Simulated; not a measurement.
# I2Sb2Se4Mn2, PBE: a self-consistent calculation at fixed positions

Program: an electronic-structure code (development build), plane waves with its own PAW datasets. The cell is strained, with displaced atoms. It was generated, and needn't be a real material.

## Input

Lengths are in Å, energies in eV and positions fractional. Keys for the starting density, mixing and convergence are left out.

```yaml
crystal:
  lattice:
    - [0.034592, 4.109648, -0.004574]
    - [6.766551, -1.997745, -0.004298]
    - [0.238142, 0.01337, -10.229882]
  atoms:
    - { symbol: I, position: [0.375994, 0.709083, 0.930789] }
    - { symbol: I, position: [0.61374, 0.260125, 0.048172] }
    - { symbol: Sb, position: [0.238998, 0.570033, 0.361254] }
    - { symbol: Sb, position: [0.651876, 0.452863, 0.696716] }
    - { symbol: Se, position: [0.078436, 0.152851, 0.71629] }
    - { symbol: Se, position: [0.91037, 0.842403, 0.253762] }
    - { symbol: Se, position: [0.388939, 0.715386, 0.532818] }
    - { symbol: Se, position: [0.664425, 0.290682, 0.460973] }
    - { symbol: Mn, position: [0.102523, 0.010459, 0.532491] }
    - { symbol: Mn, position: [0.009004, 0.997223, 0.007254] }
kpoints:
  mp_grid: { grid: [5, 3, 2], shift: [0.0, 0.5, 0.0] }
magnetization:
  spin_polarized: false
scf:
  occupations: { method: fermi_dirac, width: 0.01 }
  lower_state_search: "off"
hamiltonian:
  pseudopotentials: { kind: paw }
  xc: pbe
basis:
  ecutwfc: 420
```

## Result

- Free energy: -57663.6703 eV per cell, -5766.3670 eV per atom (its zero depends on the PAW datasets)
- Energy extrapolated to zero smearing: -57663.6647 eV per cell
- Valence electrons: 158
- k-points at the start of the run: 16
- Spin: not polarised

Electrons near each atom are the smooth valence density's integral over a sphere (radii in Å: I 1.40, Sb 1.40, Se 1.40, Mn 1.40). The spheres may overlap, only waves up to 11 Å⁻¹ are summed, and the values aren't ionic charges.

| Atom | Electrons |
|---|---|
| I 1 | 15.04 |
| I 2 | 15.05 |
| Sb 3 | 13.42 |
| Sb 4 | 12.90 |
| Se 5 | 15.09 |
| Se 6 | 14.82 |
| Se 7 | 15.51 |
| Se 8 | 14.94 |
| Mn 9 | 14.33 |
| Mn 10 | 13.99 |

Long-wave Fourier components of the smooth valence density, as its integral over the cell times exp(-iG·r), in electrons:

| h k l | d, Å | Re | Im |
|---|---|---|---|
| 0 0 1 | 10.230 | -16.9 | 5.80 |
| 0 1 0 | 6.781 | 7.85 | 1.03 |
| 0 1 1 | 5.716 | 26.4 | -1.65 |
| 0 1 -1 | 5.590 | -2.75 | 1.15 |
| 0 0 2 | 5.115 | 32.0 | -3.31 |
| 0 1 2 | 4.132 | -6.20 | -16.3 |
| 0 1 -2 | 4.037 | 28.1 | 12.2 |
| 1 0 0 | 3.951 | 3.53 | -6.97 |
| 1 -1 0 | 3.914 | 14.4 | -4.63 |
| 1 0 1 | 3.697 | 8.33 | 2.63 |
| 1 0 -1 | 3.674 | -7.29 | 14.2 |
| 1 -1 -1 | 3.662 | 7.79 | -8.38 |
| 1 -1 1 | 3.650 | -1.34 | 8.14 |
| 0 0 3 | 3.410 | 17.9 | -1.92 |

This state isn't known to be the ground state.
